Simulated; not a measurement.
# NdAu2In, PBE: a self-consistent calculation at fixed positions

Program: an electronic-structure code (development build), plane waves with its own PAW datasets. The cell is a crystal's, with a point defect. It was generated, and needn't be a real material.

## Input

Lengths are in Å, energies in eV and positions fractional. Keys for the starting density, mixing and convergence are left out.

```yaml
crystal:
  lattice:
    - [0.000382, 3.554551, 3.517022]
    - [3.497302, 0.01624, 3.501164]
    - [3.525211, 3.566601, -0.011668]
  atoms:
    - { symbol: Nd, position: [0.97121, 0.935676, 0.052448], spin: 3.0 }
    - { symbol: Au, position: [0.194818, 0.259996, 0.242759] }
    - { symbol: Au, position: [0.776155, 0.724033, 0.724969] }
    - { symbol: In, position: [0.622384, 0.498921, 0.482554] }
kpoints:
  mp_grid: { grid: [5, 5, 5], shift: [0.0, 0.0, 0.0] }
magnetization:
  spin_polarized: true
scf:
  occupations: { method: fermi_dirac, width: 0.0113 }
hamiltonian:
  pseudopotentials: { kind: paw }
  xc: pbe
basis:
  ecutwfc: 420
```

## Result

- Free energy: -39227.7164 eV per cell, -9806.9291 eV per atom (its zero depends on the PAW datasets)
- Energy extrapolated to zero smearing: -39227.7160 eV per cell
- Valence electrons: 65
- k-points at the start of the run: 63
- Spin: collinear
- Total spin moment of the cell: about 3.3 μB

Electrons near each atom are the smooth valence density's integral over a sphere (radii in Å: Nd 1.40, Au 1.40, In 1.40). The spheres may overlap, only waves up to 11 Å⁻¹ are summed, and the values aren't ionic charges. The spin moments are the program's own, from other spheres that don't overlap.

| Atom | Electrons | Spin moment, μB |
|---|---|---|
| Nd 1 | 11.73 | 3.13 |
| Au 2 | 18.05 | 0.00 |
| Au 3 | 17.97 | 0.00 |
| In 4 | 11.80 | 0.00 |

Long-wave Fourier components of the smooth valence density, as the integral over the cell of the density times exp(-iG·r), in electrons:

| h k l | d, Å | Re | Im |
|---|---|---|---|
| 0 0 1 | 4.091 | -2.51 | -4.13 |
| 1 1 1 | 4.073 | -1.24 | 7.39 |
| 1 0 0 | 4.073 | 9.34 | 8.84 |
| 0 1 0 | 4.048 | -4.46 | 3.32 |
| 1 0 1 | 3.552 | -11.0 | -11.5 |
| 1 1 0 | 3.515 | -13.4 | -5.25 |
| 0 1 1 | 3.511 | -9.51 | -2.37 |
| 1 1 2 | 2.507 | 28.7 | 2.98 |
| 2 1 1 | 2.500 | 22.7 | 1.97 |
| 0 1 -1 | 2.497 | 29.2 | 1.65 |
| 1 0 -1 | 2.494 | 26.7 | -2.53 |
| 1 -1 0 | 2.487 | 27.2 | -4.67 |
| 1 2 1 | 2.474 | 27.1 | 4.79 |
| 1 0 2 | 2.143 | -3.28 | 0.31 |

This state isn't known to be the ground state. An open f shell has many self-consistent states, and a run often ends in a higher one.
